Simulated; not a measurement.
# BiRbF6, PBE with spin-orbit coupling: a self-consistent calculation at fixed positions

Program: an electronic-structure code (development build), plane waves with its own PAW datasets. The cell is strained, with displaced atoms. It was generated, and needn't be a real material.

## Input

Lengths are in Å, energies in eV and positions fractional. Keys for the starting density, mixing and convergence are left out.

```yaml
crystal:
  lattice:
    - [3.843406, 2.153725, 2.513311]
    - [-4.007411, 2.251402, 2.671106]
    - [0.002589, -4.429524, 2.612854]
  atoms:
    - { symbol: Bi, position: [0.977479, 0.988041, 0.997666] }
    - { symbol: Rb, position: [0.520344, 0.492757, 0.505184] }
    - { symbol: F, position: [0.720787, 0.784618, 0.127014] }
    - { symbol: F, position: [0.111835, 0.722362, 0.772697] }
    - { symbol: F, position: [0.783652, 0.131798, 0.732117] }
    - { symbol: F, position: [0.286645, 0.199689, 0.895685] }
    - { symbol: F, position: [0.896583, 0.306027, 0.177248] }
    - { symbol: F, position: [0.228313, 0.931441, 0.302833] }
kpoints:
  mp_grid: { grid: [4, 4, 4], shift: [0.5, 0.0, 0.5] }
magnetization:
  noncollinear: true
  spin_orbit: true
scf:
  occupations: { method: fermi_dirac }
hamiltonian:
  pseudopotentials: { kind: paw_fr }
  xc: pbe
basis:
  ecutwfc: 420
```

## Result

- Free energy: -20555.2741 eV per cell, -2569.4093 eV per atom (its zero depends on the PAW datasets)
- Energy extrapolated to zero smearing: -20555.2741 eV per cell
- Valence electrons: 66
- k-points at the start of the run: 32
- Spin: spinor wavefunctions, with every site's spin moment under 0.01 μB

Electrons near each atom are the smooth valence density's integral over a sphere (radii in Å: Bi 1.40, Rb 1.40, F 0.96). The spheres may overlap, only waves up to 11 Å⁻¹ are summed, and the values aren't ionic charges.

| Atom | Electrons |
|---|---|
| Bi 1 | 14.03 |
| Rb 2 | 7.45 |
| F 3 | 6.81 |
| F 4 | 6.71 |
| F 5 | 6.77 |
| F 6 | 6.73 |
| F 7 | 6.74 |
| F 8 | 6.71 |

Long-wave Fourier components of the smooth valence density, as its integral over the cell times exp(-iG·r), in electrons:

| h k l | d, Å | Re | Im |
|---|---|---|---|
| 0 1 0 | 5.219 | 15.1 | -1.16 |
| 0 0 1 | 5.067 | 15.3 | 0.60 |
| 1 0 0 | 4.977 | 14.3 | 1.98 |
| 1 -1 0 | 3.922 | 10.6 | -2.63 |
| 0 1 -1 | 3.893 | 10.5 | -1.40 |
| 1 0 -1 | 3.810 | 11.7 | 1.80 |
| 0 1 1 | 3.423 | 16.1 | -1.61 |
| 1 1 0 | 3.349 | 14.3 | -1.37 |
| 1 0 1 | 3.338 | 16.9 | 2.92 |
| 1 -1 -1 | 3.112 | 9.22 | 4.74 |
| 1 -1 1 | 3.091 | 9.19 | 0.35 |
| 1 1 -1 | 3.043 | 11.0 | -2.70 |
| 0 2 0 | 2.609 | -4.35 | 0.80 |
| 1 1 1 | 2.597 | -19.4 | 4.75 |

This state isn't known to be the ground state.
